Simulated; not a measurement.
# Si2Ni2Pr, LDA with spin-orbit coupling: a self-consistent calculation at fixed positions

Program: an electronic-structure code (development build), plane waves with its own PAW datasets. The cell matches entry 1526935 of the Crystallography Open Database, at 0.976 times its volume per atom.

## Input

Lengths are in Å, energies in eV and positions fractional. Keys for the starting density, mixing and convergence are left out.

```yaml
crystal:
  lattice:
    - [-2.00728436, 2.00728436, 4.77443025]
    - [2.00728436, -2.00728436, 4.77443025]
    - [2.00728436, 2.00728436, -4.77443025]
  atoms:
    - { symbol: Si, position: [0.3708, 0.3708, 0.0] }
    - { symbol: Si, position: [0.6292, 0.6292, 0.0] }
    - { symbol: Ni, position: [0.25, 0.75, 0.5], spin: 2, spin_axis: [0.36137, 0.36137, -0.85955] }
    - { symbol: Ni, position: [0.75, 0.25, 0.5], spin: 2, spin_axis: [0.36137, 0.36137, -0.85955] }
    - { symbol: Pr, position: [0.0, 0.0, 0.0], spin: 2, spin_axis: [0.36137, 0.36137, -0.85955] }
kpoints:
  mp_grid: { grid: [5, 5, 6], shift: [0.0, 0.0, 0.0] }
magnetization:
  noncollinear: true
  spin_orbit: true
scf:
  occupations: { method: fermi_dirac }
hamiltonian:
  pseudopotentials: { kind: paw_fr }
  xc: lda
basis:
  ecutwfc: 420
```

## Result

- Free energy: -19527.2520 eV per cell, -3905.4504 eV per atom (its zero depends on the PAW datasets)
- Energy extrapolated to zero smearing: -19527.0722 eV per cell
- Valence electrons: 57
- k-points at the start of the run: 48
- Spin: spinor wavefunctions
- Total spin moment of the cell: about (0.3, 0.3, -1.8) μB

Electrons near each atom are the smooth valence density's integral over a sphere (radii in Å: Si 1.40, Ni 1.38, Pr 1.40). The spheres may overlap, only waves up to 11 Å⁻¹ are summed, and the values aren't ionic charges. The spin moments are the program's own, under a smooth weight round each atom that overlaps its neighbours', so an atom can show some of a neighbour's spin and they needn't add up to the total.

| Atom | Electrons | Spin moment (x, y, z), μB |
|---|---|---|
| Si 1 | 3.71 | 0.00, 0.00, 0.00 |
| Si 2 | 3.71 | 0.00, 0.00, 0.00 |
| Ni 3 | 17.97 | 0.00, 0.00, -0.01 |
| Ni 4 | 17.97 | 0.00, 0.00, -0.01 |
| Pr 5 | 10.50 | 0.24, 0.24, -1.60 |

Long-wave Fourier components of the smooth valence density, as its integral over the cell times exp(-iG·r), in electrons:

| h k l | d, Å | Re | Im |
|---|---|---|---|
| 1 1 -1 | 4.774 | -23.2 | 0.00 |
| 0 1 0 | 3.701 | 4.84 | 0.00 |
| 0 1 -1 | 3.701 | 4.84 | 0.00 |
| 1 0 0 | 3.701 | 4.84 | 0.00 |
| 1 0 -1 | 3.701 | 4.84 | 0.00 |
| 0 0 1 | 2.839 | -19.6 | 0.00 |
| 1 -1 0 | 2.839 | -19.6 | 0.00 |
| 1 2 -2 | 2.494 | 4.91 | 0.00 |
| 1 2 -1 | 2.494 | 4.91 | 0.00 |
| 2 1 -2 | 2.494 | 4.91 | 0.00 |
| 2 1 -1 | 2.494 | 4.91 | 0.00 |
| 0 2 -1 | 2.440 | 28.1 | 0.00 |
| 1 1 0 | 2.440 | 28.1 | 0.00 |
| 1 1 -2 | 2.440 | 28.1 | 0.00 |

This state isn't known to be the ground state. An open f shell has many self-consistent states, and a run often ends in a higher one.
